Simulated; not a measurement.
# B2Cu3Gd, PBE +U: a self-consistent calculation at fixed positions

Program: an electronic-structure code (development build), plane waves with its own PAW datasets. The cell is a known structure type with other elements put in, at an estimated volume. It was generated, and needn't be a real material.

## Input

Lengths are in Å, energies in eV and positions fractional. Keys for the starting density, mixing and convergence are left out.

```yaml
crystal:
  lattice:
    - [5.47942766, 0.0, 0.0]
    - [-2.73971433, 4.74532725, 0.0]
    - [0.0, 0.0, 2.96637324]
  atoms:
    - { symbol: B, position: [0.3333, 0.6667, 0.0] }
    - { symbol: B, position: [0.6666, 0.3333, 0.0] }
    - { symbol: Cu, position: [0.5, 0.0, 0.5] }
    - { symbol: Cu, position: [0.5, 0.5, 0.5] }
    - { symbol: Cu, position: [0.0, 0.5, 0.5] }
    - { symbol: Gd, position: [0.0, 0.0, 0.0] }
kpoints:
  mp_grid: { grid: [4, 4, 6], shift: [0.0, 0.0, 0.5] }
magnetization:
  spin_polarized: true
scf:
  occupations: { method: gaussian, width: 0.0329 }
hamiltonian:
  pseudopotentials: { kind: paw }
  xc: pbe
  hubbard:
    projectors: all-electron-ortho-atomic
    sites:
      - { species: Cu, l: d, u_eff: 6.14 }
      - { species: Gd, l: f, u_eff: 2.21 }
basis:
  ecutwfc: 420
```

## Result

- Free energy: -29515.8083 eV per cell, -4919.3014 eV per atom (its zero depends on the PAW datasets)
- Energy extrapolated to zero smearing: -29515.8080 eV per cell
- Valence electrons: 81
- k-points at the start of the run: 21
- Spin: collinear
- Total spin moment of the cell: about 7.7 μB

Electrons near each atom are the smooth valence density's integral over a sphere (radii in Å: B 1.15, Cu 1.40, Gd 1.40). The spheres may overlap, only waves up to 11 Å⁻¹ are summed, and the values aren't ionic charges. The spin moments are the program's own, from other spheres that don't overlap.

| Atom | Electrons | Spin moment, μB |
|---|---|---|
| B 1 | 2.66 | 0.01 |
| B 2 | 2.66 | 0.01 |
| Cu 3 | 19.00 | 0.02 |
| Cu 4 | 19.00 | 0.02 |
| Cu 5 | 19.00 | 0.02 |
| Gd 6 | 15.87 | 7.29 |

Long-wave Fourier components of the smooth valence density, as its integral over the cell times exp(-iG·r), in electrons:

| h k l | d, Å | Re | Im |
|---|---|---|---|
| 0 1 0 | 4.745 | -5.13 | 0.00 |
| 1 0 0 | 4.745 | -5.14 | 0.00 |
| 1 -1 0 | 4.745 | -5.14 | 0.00 |
| 0 0 1 | 2.966 | -30.7 | 0.00 |
| 1 1 0 | 2.740 | -2.23 | 0.00 |
| 1 -2 0 | 2.740 | -2.23 | 0.00 |
| 2 -1 0 | 2.740 | -2.23 | 0.00 |
| 0 1 1 | 2.515 | 21.1 | 0.00 |
| 0 1 -1 | 2.515 | 21.1 | 0.00 |
| 1 0 1 | 2.515 | 21.1 | 0.00 |
| 1 0 -1 | 2.515 | 21.1 | 0.00 |
| 1 -1 1 | 2.515 | 21.1 | 0.00 |
| 1 -1 -1 | 2.515 | 21.1 | 0.00 |
| 0 2 0 | 2.373 | 45.9 | 0.00 |

This state isn't known to be the ground state.
